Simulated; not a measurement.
# Ni2Ti2O6, PBE +U: a self-consistent calculation at fixed positions

Program: an electronic-structure code (development build), plane waves with its own PAW datasets. The cell is a known structure type with other elements put in, at an estimated volume. It was generated, and needn't be a real material.

## Input

Lengths are in Å, energies in eV and positions fractional. Keys for the starting density, mixing and convergence are left out.

```yaml
crystal:
  lattice:
    - [2.46124103, 4.26299184, 0.0]
    - [-2.46124103, 4.26299184, 0.0]
    - [-2.46124103, 1.42099392, 4.51211604]
  atoms:
    - { symbol: Ni, position: [0.35563, 0.28874, 0.06689], spin: 2.0 }
    - { symbol: Ni, position: [0.64437, 0.71126, 0.93311], spin: -2.0 }
    - { symbol: Ti, position: [0.14496, 0.71008, 0.43488], spin: 1.0 }
    - { symbol: Ti, position: [0.85504, 0.28992, 0.56512], spin: -1.0 }
    - { symbol: O, position: [0.56231, 0.21308, 0.73923], spin: 0.0 }
    - { symbol: O, position: [0.22461, 0.82308, 0.73923], spin: 0.0 }
    - { symbol: O, position: [0.95231, 0.48538, 0.73923], spin: 0.0 }
    - { symbol: O, position: [0.43769, 0.78692, 0.26077], spin: 0.0 }
    - { symbol: O, position: [0.77539, 0.17692, 0.26077], spin: 0.0 }
    - { symbol: O, position: [0.04769, 0.51462, 0.26077], spin: 0.0 }
kpoints:
  mp_grid: { grid: [5, 5, 4], shift: [0.0, 0.0, 0.0] }
magnetization:
  spin_polarized: true
scf:
  occupations: { method: fermi_dirac }
hamiltonian:
  pseudopotentials: { kind: paw }
  xc: pbe
  hubbard:
    projectors: all-electron-ortho-atomic
    sites:
      - { species: Ni, l: d, u_eff: 1.72 }
      - { species: Ti, l: d, u_eff: 1.54 }
      - { species: O, l: p, u_eff: 2.34 }
    v: [{ species: [Ni, O], l: [d, p], v: 0.55, r_cut: 2.394 }]
basis:
  ecutwfc: 420
```

## Result

- Free energy: -20079.8043 eV per cell, -2007.9804 eV per atom (its zero depends on the PAW datasets)
- Energy extrapolated to zero smearing: -20079.8043 eV per cell
- Valence electrons: 96
- k-points at the start of the run: 51
- Spin: collinear
- Total spin moment of the cell: about 0.0 μB

Electrons near each atom are the smooth valence density's integral over a sphere (radii in Å: Ni 1.38, Ti 1.40, O 0.95). The spheres may overlap, only waves up to 11 Å⁻¹ are summed, and the values aren't ionic charges. The spin moments are the program's own, from other spheres that don't overlap.

| Atom | Electrons | Spin moment, μB |
|---|---|---|
| Ni 1 | 17.74 | 1.58 |
| Ni 2 | 17.74 | -1.58 |
| Ti 3 | 12.55 | -0.01 |
| Ti 4 | 12.55 | 0.01 |
| O 5 | 5.85 | 0.00 |
| O 6 | 5.85 | 0.00 |
| O 7 | 5.85 | 0.00 |
| O 8 | 5.85 | 0.00 |
| O 9 | 5.85 | 0.00 |
| O 10 | 5.85 | 0.00 |

Long-wave Fourier components of the smooth valence density, as its integral over the cell times exp(-iG·r), in electrons:

| h k l | d, Å | Re | Im |
|---|---|---|---|
| 0 0 1 | 4.512 | 9.37 | 0.00 |
| 0 1 1 | 4.066 | -5.95 | 0.00 |
| 1 0 0 | 4.066 | -5.95 | 0.00 |
| 1 1 0 | 4.066 | -5.95 | 0.00 |
| 0 1 0 | 3.607 | -14.2 | 0.00 |
| 1 0 -1 | 3.607 | -14.2 | 0.00 |
| 1 1 1 | 3.607 | -14.2 | 0.00 |
| 0 1 2 | 2.651 | -31.2 | 0.00 |
| 1 0 1 | 2.651 | -31.2 | 0.00 |
| 1 1 -1 | 2.651 | -31.2 | 0.00 |
| 1 2 1 | 2.461 | 25.1 | 0.00 |
| 1 -1 -1 | 2.461 | 25.1 | 0.00 |
| 2 1 0 | 2.461 | 25.1 | 0.00 |
| 1 0 -2 | 2.285 | 1.23 | 0.00 |

This state isn't known to be the ground state.
